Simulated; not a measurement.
# SeO2Gd2, a composed functional: a self-consistent calculation at fixed positions

Program: an electronic-structure code (development build), plane waves with its own PAW datasets. The cell is strained, with displaced atoms. It was generated, and needn't be a real material.

## Input

Lengths are in Å, energies in eV and positions fractional. Keys for the starting density, mixing and convergence are left out.

```yaml
crystal:
  lattice:
    - [3.862298, -0.021511, 0.013739]
    - [-1.949778, 3.336847, 0.042714]
    - [0.024313, 0.101322, 6.890265]
  atoms:
    - { symbol: Se, position: [0.950461, 0.01428, 0.998652] }
    - { symbol: O, position: [0.381799, 0.68981, 0.61259] }
    - { symbol: O, position: [0.746776, 0.301008, 0.377093] }
    - { symbol: Gd, position: [0.35175, 0.697357, 0.261251], spin: 7.0 }
    - { symbol: Gd, position: [0.665261, 0.298514, 0.73354], spin: -7.0 }
kpoints:
  mp_grid: { grid: [3, 3, 2], shift: [0, 0, 0] }
magnetization:
  spin_polarized: true
scf:
  occupations: { method: fermi_dirac, width: 0.0817 }
hamiltonian:
  pseudopotentials: { kind: paw }
  xc:
    exchange: pbe
    correlation: pbe
    exx: { coeff: 0.148, omega: 0.228 }
basis:
  ecutwfc: 420
```

## Result

The hybrid ran on the mesh above. Its free energy and density were then corrected to a 5×5×3 mesh, by adding the change that a PBE run showed between the two meshes.

- Free energy: -25281.1440 eV per cell, -5056.2288 eV per atom (its zero depends on the PAW datasets)
- Valence electrons: 64
- k-points at the start of the run: 10
- Spin: collinear
- Total spin moment of the cell: about 0.0 μB

Electrons near each atom are the smooth valence density's integral over a sphere (radii in Å: Se 1.40, O 0.95, Gd 1.40). The spheres may overlap, only waves up to 11 Å⁻¹ are summed, and the values aren't ionic charges. The spin moments are the program's own, from other spheres that don't overlap.

| Atom | Electrons | Spin moment, μB |
|---|---|---|
| Se 1 | 15.38 | 0.00 |
| O 2 | 5.69 | 0.02 |
| O 3 | 5.71 | -0.02 |
| Gd 4 | 15.84 | 6.79 |
| Gd 5 | 15.74 | -6.82 |

Long-wave Fourier components of the smooth valence density, as its integral over the cell times exp(-iG·r), in electrons:

| h k l | d, Å | Re | Im |
|---|---|---|---|
| 0 0 1 | 6.888 | 3.49 | -0.20 |
| 0 0 2 | 3.444 | -10.0 | -0.49 |
| 1 -1 0 | 3.356 | -9.64 | 8.55 |
| 0 1 0 | 3.325 | 1.20 | -1.23 |
| 1 0 0 | 3.323 | -5.07 | 5.89 |
| 0 1 1 | 3.030 | 28.0 | -0.51 |
| 1 -1 -1 | 3.027 | 3.21 | 1.33 |
| 1 0 1 | 3.018 | 2.02 | 1.00 |
| 1 -1 1 | 3.007 | 28.0 | 3.35 |
| 1 0 -1 | 2.969 | 25.9 | 3.19 |
| 0 1 -1 | 2.960 | -0.01 | -1.04 |
| 0 1 2 | 2.428 | 18.8 | 0.08 |
| 1 0 2 | 2.417 | 13.6 | 5.20 |
| 1 -1 -2 | 2.414 | 16.0 | 5.02 |

This state isn't known to be the ground state.
